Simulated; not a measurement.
# Te2AgSb, PBEsol with spin-orbit coupling: a self-consistent calculation at fixed positions

Program: an electronic-structure code (development build), plane waves with its own PAW datasets. The cell matches entry 4111784 of the Crystallography Open Database, at 0.963 times its volume per atom.

## Input

Lengths are in Å, energies in eV and positions fractional. Keys for the starting density, mixing and convergence are left out.

```yaml
crystal:
  lattice:
    - [2.11804096, 1.22285291, 6.9176073]
    - [-2.11804096, 1.22285291, 6.9176073]
    - [0.0, -2.44570582, 6.9176073]
  atoms:
    - { symbol: Te, position: [0.24998, 0.24998, 0.24998] }
    - { symbol: Te, position: [0.75002, 0.75002, 0.75002] }
    - { symbol: Ag, position: [0.5, 0.5, 0.5] }
    - { symbol: Sb, position: [0.0, 0.0, 0.0] }
kpoints:
  mp_grid: { grid: [5, 5, 5], shift: [0.5, 0.5, 0.5] }
magnetization:
  noncollinear: true
  spin_orbit: true
scf:
  occupations: { method: fermi_dirac }
hamiltonian:
  pseudopotentials: { kind: paw_fr }
  xc: pbesol
basis:
  ecutwfc: 420
```

## Result

- Free energy: -27743.4831 eV per cell, -6935.8708 eV per atom (its zero depends on the PAW datasets)
- Energy extrapolated to zero smearing: -27743.4600 eV per cell
- Valence electrons: 66
- k-points at the start of the run: 19
- Spin: spinor wavefunctions, with every site's spin moment under 0.01 μB

Electrons near each atom are the smooth valence density's integral over a sphere (radii in Å: Te 1.40, Ag 1.40, Sb 1.40). The spheres may overlap, only waves up to 11 Å⁻¹ are summed, and the values aren't ionic charges.

| Atom | Electrons |
|---|---|
| Te 1 | 14.10 |
| Te 2 | 14.10 |
| Ag 3 | 17.97 |
| Sb 4 | 13.01 |

Long-wave Fourier components of the smooth valence density, as its integral over the cell times exp(-iG·r), in electrons:

| h k l | d, Å | Re | Im |
|---|---|---|---|
| 1 1 1 | 6.918 | -4.22 | 0.00 |
| 0 0 1 | 3.612 | -4.07 | 0.00 |
| 0 1 0 | 3.612 | -4.07 | 0.00 |
| 1 0 0 | 3.612 | -4.07 | 0.00 |
| 2 2 2 | 3.459 | 2.64 | 0.00 |
| 0 1 1 | 3.459 | 2.65 | 0.00 |
| 1 0 1 | 3.459 | 2.65 | 0.00 |
| 1 1 0 | 3.459 | 2.65 | 0.00 |
| 1 1 2 | 2.995 | 40.1 | 0.00 |
| 1 2 1 | 2.995 | 40.1 | 0.00 |
| 2 1 1 | 2.995 | 40.1 | 0.00 |
| 1 2 2 | 2.749 | -3.61 | 0.00 |
| 2 1 2 | 2.749 | -3.61 | 0.00 |
| 2 2 1 | 2.749 | -3.61 | 0.00 |

This state isn't known to be the ground state.
